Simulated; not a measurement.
# ThCl6Cs2, a composed functional: a self-consistent calculation at fixed positions

Program: an electronic-structure code (development build), plane waves with its own PAW datasets. The cell is strained, with displaced atoms. It was generated, and needn't be a real material.

## Input

Lengths are in Å, energies in eV and positions fractional. Keys for the starting density, mixing and convergence are left out.

```yaml
crystal:
  lattice:
    - [7.698783, -0.01957, -0.038307]
    - [-3.86634, 6.654716, -0.105316]
    - [-0.030378, -0.113976, 5.97068]
  atoms:
    - { symbol: Th, position: [0.018072, 0.014139, 0.001681] }
    - { symbol: Cl, position: [0.178254, 0.828889, 0.257218] }
    - { symbol: Cl, position: [0.173283, 0.353005, 0.264311] }
    - { symbol: Cl, position: [0.641801, 0.828059, 0.260893] }
    - { symbol: Cl, position: [0.814928, 0.170572, 0.753739] }
    - { symbol: Cl, position: [0.368685, 0.187435, 0.752127] }
    - { symbol: Cl, position: [0.826642, 0.649775, 0.746602] }
    - { symbol: Cs, position: [0.327874, 0.665591, 0.746378] }
    - { symbol: Cs, position: [0.661913, 0.330355, 0.256834] }
kpoints:
  mp_grid: { grid: [3, 3, 3], shift: [0.0, 0.5, 0.5] }
magnetization:
  spin_polarized: false
scf:
  occupations: { method: fermi_dirac, width: 0.0217 }
  lower_state_search: "off"
hamiltonian:
  pseudopotentials: { kind: paw }
  xc: { exchange: pbe, correlation: lda }
basis:
  ecutwfc: 420
```

## Result

- Free energy: -31414.6508 eV per cell, -3490.5168 eV per atom (its zero depends on the PAW datasets)
- Energy extrapolated to zero smearing: -31414.6508 eV per cell
- Valence electrons: 72
- k-points at the start of the run: 14
- Spin: not polarised

Electrons near each atom are the smooth valence density's integral over a sphere (radii in Å: Th 1.40, Cl 1.28, Cs 1.40). The spheres may overlap, only waves up to 11 Å⁻¹ are summed, and the values aren't ionic charges.

| Atom | Electrons |
|---|---|
| Th 1 | 8.38 |
| Cl 2 | 6.24 |
| Cl 3 | 6.26 |
| Cl 4 | 6.21 |
| Cl 5 | 6.23 |
| Cl 6 | 6.24 |
| Cl 7 | 6.23 |
| Cs 8 | 6.69 |
| Cs 9 | 6.69 |

Long-wave Fourier components of the smooth valence density, as its integral over the cell times exp(-iG·r), in electrons:

| h k l | d, Å | Re | Im |
|---|---|---|---|
| 1 -1 0 | 6.676 | 4.94 | -0.35 |
| 1 0 0 | 6.645 | 4.80 | -0.77 |
| 0 1 0 | 6.641 | 5.94 | -1.00 |
| 0 0 1 | 5.967 | 6.88 | -0.06 |
| 0 1 -1 | 4.525 | 5.87 | -0.33 |
| 1 0 -1 | 4.502 | 8.40 | -0.35 |
| 1 -1 1 | 4.472 | 8.06 | -0.68 |
| 1 -1 -1 | 4.427 | 4.84 | -0.32 |
| 1 0 1 | 4.380 | 4.69 | -0.72 |
| 0 1 1 | 4.357 | 7.94 | -1.49 |
| 2 -1 0 | 3.849 | 5.61 | -0.49 |
| 1 -2 0 | 3.847 | 5.33 | 0.70 |
| 1 1 0 | 3.829 | 5.37 | 0.27 |
| 2 -2 0 | 3.338 | -11.8 | -0.74 |

This state isn't known to be the ground state.
